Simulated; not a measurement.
# Ba3Er4O9, PBE: a self-consistent calculation at fixed positions

Program: an electronic-structure code (development build), plane waves with its own PAW datasets. The cell is strained, with displaced atoms. It was generated, and needn't be a real material.

## Input

Lengths are in Å, energies in eV and positions fractional. Keys for the starting density, mixing and convergence are left out.

```yaml
crystal:
  lattice:
    - [2.999217, 5.167433, -0.058306]
    - [-2.989869, 5.162036, -0.023706]
    - [-0.050639, -3.508187, 8.344611]
  atoms:
    - { symbol: Ba, position: [0.993351, 0.994204, 0.982977] }
    - { symbol: Ba, position: [0.169479, 0.160948, 0.50531] }
    - { symbol: Ba, position: [0.579293, 0.585875, 0.714674] }
    - { symbol: Er, position: [0.427878, 0.434586, 0.303664] }
    - { symbol: Er, position: [0.870253, 0.842744, 0.590061] }
    - { symbol: Er, position: [0.758392, 0.719718, 0.232096] }
    - { symbol: Er, position: [0.272396, 0.278023, 0.879459] }
    - { symbol: O, position: [0.179319, 0.979563, 0.742111] }
    - { symbol: O, position: [0.589658, 0.138498, 0.747568] }
    - { symbol: O, position: [0.005734, 0.588208, 0.746019] }
    - { symbol: O, position: [0.090725, 0.584267, 0.424009] }
    - { symbol: O, position: [0.722621, 0.113194, 0.40981] }
    - { symbol: O, position: [0.565511, 0.739501, 0.424926] }
    - { symbol: O, position: [0.052861, 0.430178, 0.09176] }
    - { symbol: O, position: [0.606355, 0.051058, 0.074534] }
    - { symbol: O, position: [0.427138, 0.609635, 0.079959] }
kpoints:
  mp_grid: { grid: [4, 4, 2], shift: [0.0, 0.5, 0.0] }
magnetization:
  spin_polarized: false
scf:
  occupations: { method: fermi_dirac }
  lower_state_search: "off"
hamiltonian:
  pseudopotentials: { kind: paw }
  xc: pbe
basis:
  ecutwfc: 420
```

## Result

- Free energy: -71320.4431 eV per cell, -4457.5277 eV per atom (its zero depends on the PAW datasets)
- Energy extrapolated to zero smearing: -71319.3367 eV per cell
- Valence electrons: 172
- k-points at the start of the run: 16
- Spin: not polarised

Electrons near each atom are the smooth valence density's integral over a sphere (radii in Å: Ba 1.40, Er 1.40, O 0.95). The spheres may overlap, only waves up to 11 Å⁻¹ are summed, and the values aren't ionic charges.

| Atom | Electrons |
|---|---|
| Ba 1 | 7.50 |
| Ba 2 | 7.50 |
| Ba 3 | 7.48 |
| Er 4 | 20.20 |
| Er 5 | 20.60 |
| Er 6 | 20.23 |
| Er 7 | 20.36 |
| O 8 | 5.78 |
| O 9 | 5.68 |
| O 10 | 5.76 |
| O 11 | 5.78 |
| O 12 | 5.70 |
| O 13 | 5.73 |
| O 14 | 5.64 |
| O 15 | 5.58 |
| O 16 | 5.58 |

Long-wave Fourier components of the smooth valence density, as its integral over the cell times exp(-iG·r), in electrons:

| h k l | d, Å | Re | Im |
|---|---|---|---|
| 0 0 1 | 8.316 | -9.25 | -4.77 |
| 1 1 -1 | 5.073 | -9.77 | -5.85 |
| 0 1 0 | 5.071 | -9.63 | 9.61 |
| 1 0 0 | 5.058 | -3.87 | 4.86 |
| 1 0 -1 | 4.818 | -22.5 | -39.0 |
| 0 1 -1 | 4.778 | -18.1 | -46.1 |
| 1 1 0 | 4.745 | -28.2 | 35.4 |
| 0 0 2 | 4.158 | -15.1 | 5.66 |
| 1 1 -2 | 4.009 | 8.64 | -1.04 |
| 0 1 1 | 3.988 | 9.40 | 3.18 |
| 1 0 1 | 3.953 | 10.9 | 1.32 |
| 1 0 -2 | 3.628 | -10.8 | 9.49 |
| 0 1 -2 | 3.589 | -10.0 | 6.03 |
| 1 1 1 | 3.561 | -6.72 | -13.6 |

This state isn't known to be the ground state.
